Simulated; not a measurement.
# Pt2Sn2Hf2InAu2Y, PBE: a self-consistent calculation at fixed positions

Program: an electronic-structure code (development build), plane waves with its own PAW datasets. The cell is a stack of two films. It was generated, and needn't be a real material.

## Input

Lengths are in Å, energies in eV and positions fractional. Keys for the starting density, mixing and convergence are left out.

```yaml
crystal:
  lattice:
    - [4.530949, -0.005061, -0.008413]
    - [2.261092, 3.957621, -0.005657]
    - [-0.021209, -0.004223, 11.501958]
  atoms:
    - { symbol: Pt, position: [0.45821, 0.560666, 0.204585] }
    - { symbol: Pt, position: [0.805974, 0.893165, 0.487995] }
    - { symbol: Sn, position: [0.785002, 0.865947, 0.064097] }
    - { symbol: Sn, position: [0.098817, 0.239371, 0.348874] }
    - { symbol: Hf, position: [0.121762, 0.218988, 0.1407] }
    - { symbol: Hf, position: [0.448502, 0.5284, 0.41713] }
    - { symbol: In, position: [0.322491, 0.111529, 0.636511] }
    - { symbol: Au, position: [0.294038, 0.152094, 0.910646] }
    - { symbol: Au, position: [0.654139, 0.469332, 0.727296] }
    - { symbol: "Y", position: [0.031922, 0.786533, 0.821768] }
kpoints:
  mp_grid: { grid: [5, 5, 2], shift: [0.0, 0.5, 0.5] }
magnetization:
  spin_polarized: false
scf:
  occupations: { method: fermi_dirac }
  lower_state_search: "off"
hamiltonian:
  pseudopotentials: { kind: paw }
  xc: pbe
basis:
  ecutwfc: 420
```

## Result

- Free energy: -104283.0597 eV per cell, -10428.3060 eV per atom (its zero depends on the PAW datasets)
- Energy extrapolated to zero smearing: -104282.9836 eV per cell
- Valence electrons: 178
- k-points at the start of the run: 25
- Spin: not polarised

Electrons near each atom are the smooth valence density's integral over a sphere (radii in Å: Pt 1.40, Sn 1.40, Hf 1.40, In 1.40, Au 1.40, Y 1.40). The spheres may overlap, only waves up to 11 Å⁻¹ are summed, and the values aren't ionic charges.

| Atom | Electrons |
|---|---|
| Pt 1 | 17.23 |
| Pt 2 | 17.09 |
| Sn 3 | 12.57 |
| Sn 4 | 12.75 |
| Hf 5 | 24.44 |
| Hf 6 | 24.34 |
| In 7 | 11.58 |
| Au 8 | 18.06 |
| Au 9 | 17.98 |
| Y 10 | 9.11 |

Long-wave Fourier components of the smooth valence density, as its integral over the cell times exp(-iG·r), in electrons:

| h k l | d, Å | Re | Im |
|---|---|---|---|
| 0 0 1 | 11.502 | -4.48 | -19.5 |
| 0 0 2 | 5.751 | -1.93 | 0.10 |
| 0 1 0 | 3.960 | -7.73 | -19.2 |
| 1 0 0 | 3.937 | -11.8 | -18.9 |
| 1 1 0 | 3.929 | -1.78 | -15.5 |
| 0 0 3 | 3.834 | -22.2 | -31.0 |
| 0 1 -1 | 3.745 | 21.9 | -24.0 |
| 0 1 1 | 3.744 | 10.3 | -0.69 |
| 1 0 -1 | 3.728 | 31.7 | -8.23 |
| 1 1 -1 | 3.722 | -17.9 | -3.35 |
| 1 0 1 | 3.721 | 4.15 | -16.7 |
| 1 1 1 | 3.714 | -30.1 | -19.2 |
| 0 1 -2 | 3.263 | 32.7 | 21.8 |
| 0 1 2 | 3.260 | 18.3 | 0.56 |

This state isn't known to be the ground state.
